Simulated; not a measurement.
# ClBi2EuO4, r2SCAN: a self-consistent calculation at fixed positions

Program: an electronic-structure code (development build), plane waves with its own PAW datasets. The cell is a known structure type with other elements put in, at an estimated volume. It was generated, and needn't be a real material.

## Input

Lengths are in Å, energies in eV and positions fractional. Keys for the starting density, mixing and convergence are left out.

```yaml
crystal:
  lattice:
    - [3.859926, 0.0, 0.0]
    - [0.0, 3.859926, 0.0]
    - [0.0, 0.0, 9.081889]
  atoms:
    - { symbol: Cl, position: [0.0, 0.0, 0.5] }
    - { symbol: Bi, position: [0.5, 0.5, 0.7257] }
    - { symbol: Bi, position: [0.5, 0.5, 0.2743] }
    - { symbol: Eu, position: [0.0, 0.0, 0.0] }
    - { symbol: O, position: [0.5, 0.0, 0.847] }
    - { symbol: O, position: [0.0, 0.5, 0.847] }
    - { symbol: O, position: [0.5, 0.0, 0.153] }
    - { symbol: O, position: [0.0, 0.5, 0.153] }
kpoints:
  mp_grid: { grid: [5, 5, 2], shift: [0.5, 0.5, 0.0] }
magnetization:
  spin_polarized: false
scf:
  occupations: { method: fermi_dirac }
  lower_state_search: standard
hamiltonian:
  pseudopotentials: { kind: paw }
  xc: r2scan
basis:
  ecutwfc: 500
```

## Result

- Free energy: -36959.6279 eV per cell, -4619.9535 eV per atom (its zero depends on the PAW datasets)
- Energy extrapolated to zero smearing: -36959.6268 eV per cell
- Valence electrons: 78
- k-points at the start of the run: 26 (the crystal's symmetry wasn't imposed)
- Spin: not polarised

Electrons near each atom are the smooth valence density's integral over a sphere (radii in Å: Cl 1.28, Bi 1.40, Eu 1.40, O 0.95). The spheres may overlap, only waves up to 11 Å⁻¹ are summed, and the values aren't ionic charges.

| Atom | Electrons |
|---|---|
| Cl 1 | 6.20 |
| Bi 2 | 12.72 |
| Bi 3 | 12.72 |
| Eu 4 | 14.79 |
| O 5 | 5.74 |
| O 6 | 5.74 |
| O 7 | 5.74 |
| O 8 | 5.74 |

Long-wave Fourier components of the smooth valence density, as its integral over the cell times exp(-iG·r), in electrons:

| h k l | d, Å | Re | Im |
|---|---|---|---|
| 0 0 1 | 9.082 | 18.4 | 0.00 |
| 0 0 2 | 4.541 | -10.0 | 0.00 |
| 0 1 0 | 3.860 | -3.06 | 0.00 |
| 1 0 0 | 3.860 | -3.06 | 0.00 |
| 0 1 1 | 3.552 | 9.57 | 0.00 |
| 0 1 -1 | 3.552 | 9.57 | 0.00 |
| 1 0 1 | 3.552 | 9.57 | 0.00 |
| 1 0 -1 | 3.552 | 9.57 | 0.00 |
| 0 0 3 | 3.027 | -4.56 | 0.00 |
| 0 1 2 | 2.941 | 27.5 | 0.00 |
| 0 1 -2 | 2.941 | 27.5 | 0.00 |
| 1 0 2 | 2.941 | 27.5 | 0.00 |
| 1 0 -2 | 2.941 | 27.5 | 0.00 |
| 1 1 0 | 2.729 | 8.85 | 0.00 |

This state isn't known to be the ground state.
